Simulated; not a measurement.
# Y4Te8, revPBE: a self-consistent calculation at fixed positions

Program: an electronic-structure code (development build), plane waves with its own PAW datasets. The cell is a known structure type with other elements put in, then strained and with its atoms displaced. It was generated, and needn't be a real material.

## Input

Lengths are in Å, energies in eV and positions fractional. Keys for the starting density, mixing and convergence are left out.

```yaml
crystal:
  lattice:
    - [6.568144, -0.009999, 0.016894]
    - [-0.005564, 3.632462, -0.003548]
    - [0.037839, -0.014279, 14.758838]
  atoms:
    - { symbol: "Y", position: [0.542641, 0.997107, 0.984091] }
    - { symbol: "Y", position: [0.460362, 0.482352, 0.486832] }
    - { symbol: "Y", position: [0.898438, 0.494507, 0.998157] }
    - { symbol: "Y", position: [0.09965, 0.011861, 0.499133] }
    - { symbol: Te, position: [0.297618, 0.491987, 0.096206] }
    - { symbol: Te, position: [0.710048, 0.000382, 0.59786] }
    - { symbol: Te, position: [0.362015, 0.995912, 0.346951] }
    - { symbol: Te, position: [0.636985, 0.499731, 0.843281] }
    - { symbol: Te, position: [0.854201, 0.509096, 0.38994] }
    - { symbol: Te, position: [0.145871, 0.004526, 0.891086] }
    - { symbol: Te, position: [0.805851, 4.4e-05, 0.140512] }
    - { symbol: Te, position: [0.198967, 0.505119, 0.639545] }
kpoints:
  mp_grid: { grid: [3, 5, 2], shift: [0.0, 0.0, 0.0] }
magnetization:
  spin_polarized: false
scf:
  occupations: { method: fermi_dirac }
  lower_state_search: "off"
hamiltonian:
  pseudopotentials: { kind: paw }
  xc: revpbe
basis:
  ecutwfc: 420
```

## Result

- Free energy: -71308.2822 eV per cell, -5942.3568 eV per atom (its zero depends on the PAW datasets)
- Energy extrapolated to zero smearing: -71308.1545 eV per cell
- Valence electrons: 172
- k-points at the start of the run: 16
- Spin: not polarised

Electrons near each atom are the smooth valence density's integral over a sphere (radii in Å: Y 1.40, Te 1.40). The spheres may overlap, only waves up to 11 Å⁻¹ are summed, and the values aren't ionic charges.

| Atom | Electrons |
|---|---|
| Y 1 | 9.24 |
| Y 2 | 9.25 |
| Y 3 | 9.25 |
| Y 4 | 9.26 |
| Te 5 | 14.13 |
| Te 6 | 14.14 |
| Te 7 | 14.25 |
| Te 8 | 14.24 |
| Te 9 | 14.15 |
| Te 10 | 14.16 |
| Te 11 | 14.22 |
| Te 12 | 14.24 |

Long-wave Fourier components of the smooth valence density, as the integral over the cell of the density times exp(-iG·r), in electrons:

| h k l | d, Å | Re | Im |
|---|---|---|---|
| 0 0 1 | 14.759 | -0.23 | 0.43 |
| 0 0 2 | 7.379 | 37.0 | 3.48 |
| 1 0 0 | 6.568 | -2.42 | 0.23 |
| 1 0 1 | 6.012 | 0.77 | 4.35 |
| 1 0 -1 | 5.989 | -1.07 | 4.94 |
| 0 0 3 | 4.920 | 0.20 | -0.08 |
| 1 0 2 | 4.919 | 2.98 | -5.17 |
| 1 0 -2 | 4.894 | 2.72 | 3.87 |
| 1 0 3 | 3.947 | 0.24 | -9.61 |
| 1 0 -3 | 3.928 | -0.05 | -11.1 |
| 0 0 4 | 3.690 | -48.7 | -7.68 |
| 0 1 0 | 3.632 | 0.06 | -0.95 |
| 0 1 -1 | 3.529 | 0.32 | 6.99 |
| 0 1 1 | 3.526 | 0.71 | -7.90 |

This state isn't known to be the ground state.
